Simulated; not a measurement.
# N4Bi4Ca12, r2SCAN: a self-consistent calculation at fixed positions

Program: an electronic-structure code (development build), plane waves with its own PAW datasets. The cell is a crystal's, with a point defect. It was generated, and needn't be a real material.

## Input

Lengths are in Å, energies in eV and positions fractional. Keys for the starting density, mixing and convergence are left out.

```yaml
crystal:
  lattice:
    - [9.74482, -0.093435, -0.075412]
    - [-0.093435, 9.600182, -0.028134]
    - [-0.037706, -0.014067, 4.769733]
  atoms:
    - { symbol: "N", position: [0.252677, 0.234592, 0.4703] }
    - { symbol: "N", position: [0.242151, 0.741513, 0.516195] }
    - { symbol: "N", position: [0.755464, 0.246799, 0.494154] }
    - { symbol: "N", position: [0.753352, 0.758747, 0.512399] }
    - { symbol: Bi, position: [0.986255, 0.999101, 0.015544] }
    - { symbol: Bi, position: [7.0e-05, 0.502892, 0.016635] }
    - { symbol: Ca, position: [0.490703, 0.996227, 0.033595] }
    - { symbol: Bi, position: [0.496498, 0.507149, 0.002083] }
    - { symbol: Ca, position: [0.988445, 0.246973, 0.497738] }
    - { symbol: Ca, position: [0.999828, 0.74203, 0.502163] }
    - { symbol: Ca, position: [0.503532, 0.250162, 0.521485] }
    - { symbol: Ca, position: [0.486904, 0.730878, 0.489043] }
    - { symbol: Bi, position: [0.253074, 0.994518, 0.491245] }
    - { symbol: Ca, position: [0.243125, 0.504293, 0.485115] }
    - { symbol: Ca, position: [0.743408, 0.99858, 0.505342] }
    - { symbol: Ca, position: [0.75004, 0.501354, 0.506092] }
    - { symbol: Ca, position: [0.253481, 0.244284, 0.006026] }
    - { symbol: Ca, position: [0.258893, 0.752549, 0.00182] }
    - { symbol: Ca, position: [0.740877, 0.258547, 0.997683] }
    - { symbol: Ca, position: [0.74735, 0.752126, 0.001553] }
kpoints:
  mp_grid: { grid: [2, 2, 4], shift: [0.5, 0.0, 0.0] }
magnetization:
  spin_polarized: false
scf:
  occupations: { method: fermi_dirac }
  lower_state_search: "off"
hamiltonian:
  pseudopotentials: { kind: paw }
  xc: r2scan
basis:
  ecutwfc: 500
```

## Result

- Free energy: -73059.2796 eV per cell, -3652.9640 eV per atom (its zero depends on the PAW datasets)
- Energy extrapolated to zero smearing: -73059.2078 eV per cell
- Valence electrons: 200
- k-points at the start of the run: 8
- Spin: not polarised

Electrons near each atom are the smooth valence density's integral over a sphere (radii in Å: N 1.02, Bi 1.40, Ca 1.40). The spheres may overlap, only waves up to 11 Å⁻¹ are summed, and the values aren't ionic charges.

| Atom | Electrons |
|---|---|
| N 1 | 4.81 |
| N 2 | 4.86 |
| N 3 | 4.83 |
| N 4 | 4.79 |
| Bi 5 | 13.02 |
| Bi 6 | 13.08 |
| Ca 7 | 8.53 |
| Bi 8 | 13.07 |
| Ca 9 | 8.56 |
| Ca 10 | 8.57 |
| Ca 11 | 8.58 |
| Ca 12 | 8.60 |
| Bi 13 | 12.95 |
| Ca 14 | 8.58 |
| Ca 15 | 8.64 |
| Ca 16 | 8.54 |
| Ca 17 | 8.61 |
| Ca 18 | 8.61 |
| Ca 19 | 8.60 |
| Ca 20 | 8.61 |

Long-wave Fourier components of the smooth valence density, as the integral over the cell of the density times exp(-iG·r), in electrons:

| h k l | d, Å | Re | Im |
|---|---|---|---|
| 1 0 0 | 9.742 | 3.55 | -4.17 |
| 0 1 0 | 9.599 | -0.67 | 2.04 |
| 1 -1 0 | 6.905 | 2.22 | -3.93 |
| 1 1 0 | 6.772 | 6.30 | -4.03 |
| 2 0 0 | 4.871 | -10.6 | 4.95 |
| 0 2 0 | 4.799 | -2.47 | -3.76 |
| 0 0 1 | 4.769 | -10.3 | -4.88 |
| 2 -1 0 | 4.378 | -8.36 | 2.70 |
| 1 -2 0 | 4.339 | 6.84 | -4.50 |
| 1 0 -1 | 4.310 | 5.16 | 4.57 |
| 2 1 0 | 4.310 | -10.0 | 2.88 |
| 0 1 -1 | 4.282 | -6.26 | 1.40 |
| 1 2 0 | 4.273 | 1.49 | -2.52 |
| 0 1 1 | 4.261 | -7.14 | -1.10 |

This state isn't known to be the ground state.
